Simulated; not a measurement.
# La2, a composed functional: a self-consistent calculation at fixed positions

Program: an electronic-structure code (development build), plane waves with its own PAW datasets. The cell is a known structure type with other elements put in, at an estimated volume. It was generated, and needn't be a real material.

## Input

Lengths are in Å, energies in eV and positions fractional. Keys for the starting density, mixing and convergence are left out.

```yaml
crystal:
  lattice:
    - [1.846866, 3.198862, 0.0]
    - [-1.846866, 3.198862, 0.0]
    - [0.0, 0.0, 6.031408]
  atoms:
    - { symbol: La, position: [0.33333, 0.33334, 0.25] }
    - { symbol: La, position: [0.66666, 0.66667, 0.75] }
kpoints:
  mp_grid: { grid: [4, 4, 2], shift: [0, 0, 0] }
magnetization:
  spin_polarized: false
scf:
  occupations: { method: cold, width: 0.1429 }
hamiltonian:
  pseudopotentials: { kind: paw }
  xc: { preset: r2scan0, exx: 0.255 }
basis:
  ecutwfc: 500
```

## Result

The hybrid ran on the mesh above. Its free energy and density were then corrected to a 6×6×3 mesh, by adding the change that an r2SCAN run showed between the two meshes.

- Free energy: -12528.8810 eV per cell, -6264.4405 eV per atom (its zero depends on the PAW datasets)
- Valence electrons: 22
- k-points at the start of the run: 8
- Spin: not polarised

Electrons near each atom are the smooth valence density's integral over a sphere (radii in Å: La 1.40). The spheres may overlap, only waves up to 11 Å⁻¹ are summed, and the values aren't ionic charges.

| Atom | Electrons |
|---|---|
| La 1 | 8.23 |
| La 2 | 8.23 |

Long-wave Fourier components of the smooth valence density, as its integral over the cell times exp(-iG·r), in electrons:

| h k l | d, Å | Re | Im |
|---|---|---|---|
| 0 1 0 | 3.199 | -4.32 | 0.00 |
| 1 0 0 | 3.199 | -4.32 | 0.00 |
| 1 1 0 | 3.199 | -4.32 | 0.00 |
| 0 0 2 | 3.016 | -7.86 | 0.00 |
| 0 1 1 | 2.826 | -6.03 | 0.00 |
| 0 1 -1 | 2.826 | 6.03 | 0.00 |
| 1 0 1 | 2.826 | -6.03 | 0.00 |
| 1 0 -1 | 2.826 | 6.03 | 0.00 |
| 1 1 1 | 2.826 | 6.03 | 0.00 |
| 1 1 -1 | 2.826 | -6.03 | 0.00 |
| 0 1 2 | 2.194 | 2.00 | 0.00 |
| 0 1 -2 | 2.194 | 2.00 | 0.00 |
| 1 0 2 | 2.194 | 2.00 | 0.00 |
| 1 0 -2 | 2.194 | 2.00 | 0.00 |

This state isn't known to be the ground state.
